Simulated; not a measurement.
# I4Be2O6NbLaBa2, a composed functional: a self-consistent calculation at fixed positions

Program: an electronic-structure code (development build), plane waves with its own PAW datasets. The cell is a stack of two films. It was generated, and needn't be a real material.

## Input

Lengths are in Å, energies in eV and positions fractional. Keys for the starting density, mixing and convergence are left out.

```yaml
crystal:
  lattice:
    - [5.991601, 0.048444, -0.197622]
    - [0.065037, 6.055504, 0.047492]
    - [-0.328088, 0.080002, 10.140611]
  atoms:
    - { symbol: I, position: [0.066462, 0.16693, 0.414746] }
    - { symbol: I, position: [0.08094, 0.703603, 0.139596] }
    - { symbol: I, position: [0.57433, 0.151799, 0.161778] }
    - { symbol: I, position: [0.577854, 0.711517, 0.401851] }
    - { symbol: Be, position: [0.298077, 0.951636, 0.283319] }
    - { symbol: Be, position: [0.810656, 0.920191, 0.265007] }
    - { symbol: O, position: [0.649771, 0.495462, 0.71257] }
    - { symbol: O, position: [0.107248, 0.834105, 0.637423] }
    - { symbol: Nb, position: [0.384003, 0.6379, 0.678307] }
    - { symbol: La, position: [0.868793, 0.132252, 0.659897] }
    - { symbol: Ba, position: [0.380419, 0.161445, 0.897445] }
    - { symbol: Ba, position: [0.870932, 0.633671, 0.90119] }
    - { symbol: O, position: [0.340336, 0.672069, 0.875229] }
    - { symbol: O, position: [0.146721, 0.393998, 0.691147] }
    - { symbol: O, position: [0.924505, 0.150789, 0.898251] }
    - { symbol: O, position: [0.612001, 0.887222, 0.671703] }
kpoints:
  mp_grid: { grid: [3, 3, 2], shift: [0.0, 0.0, 0.0] }
magnetization:
  spin_polarized: false
scf:
  occupations: { method: gaussian, width: 0.1495 }
  lower_state_search: "off"
hamiltonian:
  pseudopotentials: { kind: paw }
  xc: { exchange: rpw86, correlation: lyp }
basis:
  ecutwfc: 420
```

## Result

- Free energy: -56780.8603 eV per cell, -3548.8038 eV per atom (its zero depends on the PAW datasets)
- Energy extrapolated to zero smearing: -56780.8603 eV per cell
- Valence electrons: 152
- k-points at the start of the run: 10
- Spin: not polarised

Electrons near each atom are the smooth valence density's integral over a sphere (radii in Å: I 1.40, Be 1.31, O 0.95, Nb 1.40, La 1.40, Ba 1.40). The spheres may overlap, only waves up to 11 Å⁻¹ are summed, and the values aren't ionic charges.

| Atom | Electrons |
|---|---|
| I 1 | 15.22 |
| I 2 | 15.28 |
| I 3 | 15.32 |
| I 4 | 15.18 |
| Be 5 | 1.89 |
| Be 6 | 2.01 |
| O 7 | 5.81 |
| O 8 | 5.67 |
| Nb 9 | 11.85 |
| La 10 | 8.46 |
| Ba 11 | 7.39 |
| Ba 12 | 7.46 |
| O 13 | 5.60 |
| O 14 | 5.67 |
| O 15 | 5.55 |
| O 16 | 5.73 |

Long-wave Fourier components of the smooth valence density, as its integral over the cell times exp(-iG·r), in electrons:

| h k l | d, Å | Re | Im |
|---|---|---|---|
| 0 0 1 | 10.123 | -6.16 | 11.7 |
| 0 1 0 | 6.054 | 6.08 | 11.3 |
| 1 0 0 | 5.981 | 0.19 | -2.39 |
| 1 0 -1 | 5.304 | -1.98 | -0.87 |
| 0 1 1 | 5.234 | -5.49 | -16.0 |
| 0 1 -1 | 5.158 | -0.09 | 10.2 |
| 0 0 2 | 5.062 | -16.7 | -7.44 |
| 1 0 1 | 5.008 | 4.54 | -1.67 |
| 1 1 0 | 4.297 | 11.0 | -3.51 |
| 1 -1 0 | 4.214 | -1.07 | 17.1 |
| 1 1 -1 | 4.007 | -14.7 | 22.2 |
| 1 0 -2 | 3.995 | 12.1 | -1.44 |
| 1 -1 -1 | 3.972 | -9.39 | -36.2 |
| 0 1 2 | 3.915 | 12.2 | -2.97 |

This state isn't known to be the ground state.
